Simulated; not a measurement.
# Cu2FeGeSe4, r2SCAN with spin-orbit coupling: a self-consistent calculation at fixed positions

Program: an electronic-structure code (development build), plane waves with its own PAW datasets. The cell is a known structure type with other elements put in, at an estimated volume. It was generated, and needn't be a real material.

## Input

Lengths are in Å, energies in eV and positions fractional. Keys for the starting density, mixing and convergence are left out.

```yaml
crystal:
  lattice:
    - [0.0, 5.502149, 0.0]
    - [5.502149, 0.0, 0.0]
    - [2.751074, 2.751074, -5.42982]
  atoms:
    - { symbol: Cu, position: [0.75, 0.25, 0.5] }
    - { symbol: Cu, position: [0.25, 0.75, 0.5] }
    - { symbol: Fe, position: [0.0, 0.0, 0.0] }
    - { symbol: Ge, position: [0.5, 0.5, 0.0] }
    - { symbol: Se, position: [0.1345, 0.1345, 0.249] }
    - { symbol: Se, position: [0.8655, 0.3835, 0.751] }
    - { symbol: Se, position: [0.6165, 0.6165, 0.249] }
    - { symbol: Se, position: [0.3835, 0.8655, 0.751] }
kpoints:
  mp_grid: { grid: [4, 4, 4], shift: [0.0, 0.0, 0.5] }
magnetization:
  noncollinear: true
  spin_orbit: true
scf:
  occupations: { method: fermi_dirac }
hamiltonian:
  pseudopotentials: { kind: paw_fr }
  xc: r2scan
basis:
  ecutwfc: 500
```

## Result

- Free energy: -43943.5535 eV per cell, -5492.9442 eV per atom (its zero depends on the PAW datasets)
- Energy extrapolated to zero smearing: -43943.4364 eV per cell
- Valence electrons: 132
- k-points at the start of the run: 11
- Spin: spinor wavefunctions, with every site's spin moment under 0.01 μB

Electrons near each atom are the smooth valence density's integral over a sphere (radii in Å: Cu 1.40, Fe 1.40, Ge 1.40, Se 1.40). The spheres may overlap, only waves up to 11 Å⁻¹ are summed, and the values aren't ionic charges.

| Atom | Electrons |
|---|---|
| Cu 1 | 18.72 |
| Cu 2 | 18.72 |
| Fe 3 | 15.53 |
| Ge 4 | 13.33 |
| Se 5 | 15.26 |
| Se 6 | 15.26 |
| Se 7 | 15.26 |
| Se 8 | 15.26 |

Long-wave Fourier components of the smooth valence density, as its integral over the cell times exp(-iG·r), in electrons:

| h k l | d, Å | Re | Im |
|---|---|---|---|
| 0 0 1 | 5.430 | -7.95 | 0.00 |
| 0 1 0 | 4.908 | -0.06 | 0.00 |
| 0 1 1 | 4.908 | -0.06 | 0.00 |
| 1 0 0 | 4.908 | -0.06 | 0.00 |
| 1 0 1 | 4.908 | -0.06 | 0.00 |
| 1 1 1 | 3.891 | -8.27 | 0.00 |
| 1 -1 0 | 3.891 | -8.27 | 0.00 |
| 1 1 0 | 3.163 | 51.5 | -44.8 |
| 1 1 2 | 3.163 | 51.5 | 44.8 |
| 1 -1 1 | 3.163 | 51.5 | -44.8 |
| 1 -1 -1 | 3.163 | 51.5 | 44.8 |
| 0 1 2 | 3.024 | 3.62 | 0.00 |
| 0 1 -1 | 3.024 | 3.62 | 0.00 |
| 1 0 2 | 3.024 | 3.62 | 0.00 |

A later search on this cell and these settings reached a lower state, so the state above isn't the ground state.
